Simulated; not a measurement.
# Mn2Ca2, PBE: a self-consistent calculation at fixed positions

Program: an electronic-structure code (development build), plane waves with its own PAW datasets. The cell is a known structure type with other elements put in, at an estimated volume. It was generated, and needn't be a real material.

## Input

Lengths are in Å, energies in eV and positions fractional. Keys for the starting density, mixing and convergence are left out.

```yaml
crystal:
  lattice:
    - [1.94903262, 3.37582199, 0.0]
    - [-1.94903262, 3.37582199, 0.0]
    - [0.0, 0.0, 6.23932377]
  atoms:
    - { symbol: Mn, position: [0.33333, 0.33334, 0.0], spin: 4.5, spin_axis: [0.16102, 0.95918, 0.23249] }
    - { symbol: Mn, position: [0.66666, 0.66667, 0.5], spin: 4.5, spin_axis: [-0.23314, 0.78536, -0.57346] }
    - { symbol: Ca, position: [0.33333, 0.33334, 0.3778] }
    - { symbol: Ca, position: [0.66666, 0.66667, 0.8778] }
kpoints:
  mp_grid: { grid: [5, 5, 3], shift: [0.0, 0.0, 0.5] }
magnetization:
  noncollinear: true
  spin_orbit: false
scf:
  occupations: { method: fermi_dirac }
hamiltonian:
  pseudopotentials: { kind: paw }
  xc: pbe
basis:
  ecutwfc: 420
```

## Result

- Free energy: -11422.0504 eV per cell, -2855.5126 eV per atom (its zero depends on the PAW datasets)
- Energy extrapolated to zero smearing: -11421.9925 eV per cell
- Valence electrons: 50
- k-points at the start of the run: 10
- Spin: spinor wavefunctions
- Total spin moment of the cell: about (-0.2, 6.0, -1.2) μB

Electrons near each atom are the smooth valence density's integral over a sphere (radii in Å: Mn 1.40, Ca 1.40). The spheres may overlap, only waves up to 11 Å⁻¹ are summed, and the values aren't ionic charges. The spin moments are the program's own, under a smooth weight round each atom that overlaps its neighbours', so an atom can show some of a neighbour's spin and they needn't add up to the total.

| Atom | Electrons | Spin moment (x, y, z), μB |
|---|---|---|
| Mn 1 | 14.52 | -0.11, 2.80, -0.54 |
| Mn 2 | 14.52 | -0.12, 2.80, -0.56 |
| Ca 3 | 9.08 | -0.01, 0.14, -0.03 |
| Ca 4 | 9.08 | -0.01, 0.14, -0.03 |

Long-wave Fourier components of the smooth valence density, as its integral over the cell times exp(-iG·r), in electrons:

| h k l | d, Å | Re | Im |
|---|---|---|---|
| 1 0 0 | 3.376 | -17.3 | 0.00 |
| 0 1 0 | 3.376 | -17.3 | 0.00 |
| 1 1 0 | 3.376 | -17.3 | 0.00 |
| 0 0 2 | 3.120 | 21.7 | 11.5 |
| 1 0 1 | 2.969 | -6.68 | -11.0 |
| 1 0 -1 | 2.969 | 6.68 | -11.0 |
| 0 1 1 | 2.969 | -6.68 | -11.0 |
| 0 1 -1 | 2.969 | 6.68 | -11.0 |
| 1 1 1 | 2.969 | 6.68 | 11.0 |
| 1 1 -1 | 2.969 | -6.68 | 11.0 |
| 1 0 2 | 2.291 | -8.74 | -4.32 |
| 1 0 -2 | 2.291 | -8.74 | 4.32 |
| 0 1 2 | 2.291 | -8.74 | -4.32 |
| 0 1 -2 | 2.291 | -8.74 | 4.32 |

This state isn't known to be the ground state.
